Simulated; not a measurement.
# S4Li8, a composed functional: a self-consistent calculation at fixed positions

Program: an electronic-structure code (development build), plane waves with its own PAW datasets. The cell matches entry 1526194 of the Crystallography Open Database, at 0.974 times its volume per atom.

## Input

Lengths are in Å, energies in eV and positions fractional. Keys for the starting density, mixing and convergence are left out.

```yaml
crystal:
  lattice:
    - [5.68443034, 0.0, 0.0]
    - [0.0, 3.51335914, 0.0]
    - [0.0, 0.0, 6.62679715]
  atoms:
    - { symbol: S, position: [0.7559, 0.25, 0.6075] }
    - { symbol: S, position: [0.7441, 0.75, 0.1075] }
    - { symbol: S, position: [0.2559, 0.25, 0.8925] }
    - { symbol: S, position: [0.2441, 0.75, 0.3925] }
    - { symbol: Li, position: [0.1535, 0.25, 0.5735] }
    - { symbol: Li, position: [0.3465, 0.75, 0.0735] }
    - { symbol: Li, position: [0.6535, 0.25, 0.9265] }
    - { symbol: Li, position: [0.8465, 0.75, 0.4265] }
    - { symbol: Li, position: [0.5, 0.25, 0.321] }
    - { symbol: Li, position: [0.0, 0.75, 0.821] }
    - { symbol: Li, position: [0.0, 0.25, 0.179] }
    - { symbol: Li, position: [0.5, 0.75, 0.679] }
kpoints:
  mp_grid: { grid: [3, 5, 3], shift: [0.5, 0.0, 0.0] }
magnetization:
  spin_polarized: false
scf:
  occupations: { method: cold, width: 0.0431 }
  lower_state_search: "off"
hamiltonian:
  pseudopotentials: { kind: paw }
  xc: { exchange: { rpbe: 0.75, pbe: 0.25 }, correlation: vwn5 }
basis:
  ecutwfc: 420
```

## Result

- Free energy: -5362.2875 eV per cell, -446.8573 eV per atom (its zero depends on the PAW datasets)
- Energy extrapolated to zero smearing: -5362.2875 eV per cell
- Valence electrons: 48
- k-points at the start of the run: 12
- Spin: not polarised

Electrons near each atom are the smooth valence density's integral over a sphere (radii in Å: S 1.32, Li 1.40). The spheres may overlap, only waves up to 11 Å⁻¹ are summed, and the values aren't ionic charges.

| Atom | Electrons |
|---|---|
| S 1 | 5.69 |
| S 2 | 5.69 |
| S 3 | 5.69 |
| S 4 | 5.69 |
| Li 5 | 3.78 |
| Li 6 | 3.78 |
| Li 7 | 3.78 |
| Li 8 | 3.78 |
| Li 9 | 3.15 |
| Li 10 | 3.15 |
| Li 11 | 3.15 |
| Li 12 | 3.15 |

Long-wave Fourier components of the smooth valence density, as its integral over the cell times exp(-iG·r), in electrons:

| h k l | d, Å | Re | Im |
|---|---|---|---|
| 1 0 1 | 4.315 | -1.23 | 0.00 |
| 1 0 -1 | 4.315 | -1.23 | 0.00 |
| 0 0 2 | 3.313 | 2.81 | 0.00 |
| 0 1 1 | 3.104 | 4.00 | 0.00 |
| 0 1 -1 | 3.104 | -4.00 | 0.00 |
| 1 0 2 | 2.863 | 5.21 | 0.00 |
| 1 0 -2 | 2.863 | -5.21 | 0.00 |
| 2 0 0 | 2.842 | -5.43 | 0.00 |
| 1 1 1 | 2.724 | -1.93 | 0.00 |
| 1 1 -1 | 2.724 | -1.93 | 0.00 |
| 1 -1 1 | 2.724 | 1.93 | 0.00 |
| 1 -1 -1 | 2.724 | 1.93 | 0.00 |
| 2 0 1 | 2.612 | 2.57 | 0.00 |
| 2 0 -1 | 2.612 | -2.57 | 0.00 |

This state isn't known to be the ground state.
